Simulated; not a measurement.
# NiZnCu2, PBE: a self-consistent calculation at fixed positions

Program: an electronic-structure code (development build), plane waves with its own PAW datasets. The cell is a crystal's, with a point defect. It was generated, and needn't be a real material.

## Input

Lengths are in Å, energies in eV and positions fractional. Keys for the starting density, mixing and convergence are left out.

```yaml
crystal:
  lattice:
    - [3.707354, 0.067703, 0.025161]
    - [0.067703, 3.451083, 0.044499]
    - [0.025161, 0.044499, 3.753907]
  atoms:
    - { symbol: Ni, position: [0.480163, 0.518644, 0.001213] }
    - { symbol: Zn, position: [0.966119, 0.046537, 0.987882] }
    - { symbol: Cu, position: [0.973146, 0.480081, 0.502299] }
    - { symbol: Cu, position: [0.570525, 0.006115, 0.454291] }
kpoints:
  mp_grid: { grid: [5, 5, 5], shift: [0.0, 0.0, 0.5] }
magnetization:
  spin_polarized: false
scf:
  occupations: { method: fermi_dirac }
  lower_state_search: "off"
hamiltonian:
  pseudopotentials: { kind: paw }
  xc: pbe
basis:
  ecutwfc: 420
```

## Result

- Free energy: -22408.8056 eV per cell, -5602.2014 eV per atom (its zero depends on the PAW datasets)
- Energy extrapolated to zero smearing: -22408.7845 eV per cell
- Valence electrons: 68
- k-points at the start of the run: 63
- Spin: not polarised

Electrons near each atom are the smooth valence density's integral over a sphere (radii in Å: Ni 1.38, Zn 1.40, Cu 1.40). The spheres may overlap, only waves up to 11 Å⁻¹ are summed, and the values aren't ionic charges.

| Atom | Electrons |
|---|---|
| Ni 1 | 17.77 |
| Zn 2 | 11.70 |
| Cu 3 | 18.88 |
| Cu 4 | 18.94 |

Long-wave Fourier components of the smooth valence density, as the integral over the cell of the density times exp(-iG·r), in electrons:

| h k l | d, Å | Re | Im |
|---|---|---|---|
| 0 0 1 | 3.753 | -6.80 | -3.68 |
| 1 0 0 | 3.705 | -4.34 | 9.61 |
| 0 1 0 | 3.449 | -5.61 | -3.46 |
| 1 0 1 | 2.654 | -5.16 | -3.49 |
| 1 0 -1 | 2.620 | -8.12 | -12.2 |
| 1 1 0 | 2.573 | -4.61 | 1.82 |
| 0 1 1 | 2.571 | -4.59 | -1.93 |
| 0 1 -1 | 2.509 | -4.65 | 4.72 |
| 1 -1 0 | 2.478 | -6.82 | 11.2 |
| 1 1 1 | 2.149 | 41.0 | 0.96 |
| 1 1 -1 | 2.096 | 37.0 | -5.46 |
| 1 -1 -1 | 2.077 | 37.0 | -1.39 |
| 1 -1 1 | 2.059 | 38.9 | 5.02 |
| 0 0 2 | 1.876 | 35.6 | 6.29 |

This state isn't known to be the ground state. Spin polarisation was switched off, and a magnetic state may lie much lower.
